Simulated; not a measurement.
# LuBi2O4BrC, revPBE: a self-consistent calculation at fixed positions

Program: an electronic-structure code (development build), plane waves with its own PAW datasets. The cell is a crystal's, with a point defect. It was generated, and needn't be a real material.

## Input

Lengths are in Å, energies in eV and positions fractional. Keys for the starting density, mixing and convergence are left out.

```yaml
crystal:
  lattice:
    - [3.819019, 0.005369, -0.030474]
    - [0.005369, 3.929819, 0.063363]
    - [-0.072361, 0.150455, 9.325788]
  atoms:
    - { symbol: Lu, position: [0.038979, 0.031803, 0.003567] }
    - { symbol: Bi, position: [0.507346, 0.523273, 0.745549] }
    - { symbol: Bi, position: [0.465145, 0.504367, 0.276736] }
    - { symbol: O, position: [0.495544, 0.011461, 0.84142] }
    - { symbol: O, position: [0.986351, 0.505252, 0.861529] }
    - { symbol: O, position: [0.452993, 0.019195, 0.152472] }
    - { symbol: O, position: [0.021829, 0.486798, 0.143335] }
    - { symbol: Br, position: [0.986722, 0.974057, 0.490979] }
    - { symbol: C, position: [0.029481, 0.880251, 0.292275] }
kpoints:
  mp_grid: { grid: [5, 5, 2], shift: [0.5, 0.5, 0.0] }
magnetization:
  spin_polarized: false
scf:
  occupations: { method: fermi_dirac }
  lower_state_search: "off"
hamiltonian:
  pseudopotentials: { kind: paw }
  xc: revpbe
total_charge: 1
basis:
  ecutwfc: 420
```

## Result

- Free energy: -44878.4275 eV per cell, -4986.4919 eV per atom (its zero depends on the PAW datasets)
- Energy extrapolated to zero smearing: -44878.3659 eV per cell
- Valence electrons: 89
- k-points at the start of the run: 26
- Spin: not polarised

Electrons near each atom are the smooth valence density's integral over a sphere (radii in Å: Lu 1.40, Bi 1.40, O 0.95, Br 1.40, C 1.06). The spheres may overlap, only waves up to 11 Å⁻¹ are summed, and the values aren't ionic charges.

| Atom | Electrons |
|---|---|
| Lu 1 | 22.96 |
| Bi 2 | 12.81 |
| Bi 3 | 12.84 |
| O 4 | 5.71 |
| O 5 | 5.70 |
| O 6 | 5.66 |
| O 7 | 5.68 |
| Br 8 | 6.20 |
| C 9 | 3.52 |

Long-wave Fourier components of the smooth valence density, as its integral over the cell times exp(-iG·r), in electrons:

| h k l | d, Å | Re | Im |
|---|---|---|---|
| 0 0 1 | 9.321 | 27.7 | -4.28 |
| 0 0 2 | 4.661 | -4.75 | 4.13 |
| 0 1 0 | 3.928 | 5.66 | -0.81 |
| 1 0 0 | 3.819 | 6.58 | -8.37 |
| 0 1 1 | 3.663 | 15.6 | -7.99 |
| 0 1 -1 | 3.579 | 15.5 | -3.30 |
| 1 0 -1 | 3.553 | 21.4 | -1.61 |
| 1 0 1 | 3.514 | 11.9 | -9.23 |
| 0 0 3 | 3.107 | 3.70 | -1.13 |
| 0 1 2 | 3.053 | 30.5 | -7.24 |
| 1 0 -2 | 2.977 | 35.5 | -0.46 |
| 0 1 -2 | 2.957 | 33.1 | -3.32 |
| 1 0 2 | 2.931 | 31.9 | -3.13 |
| 1 1 0 | 2.743 | 15.8 | -5.91 |

This state isn't known to be the ground state.
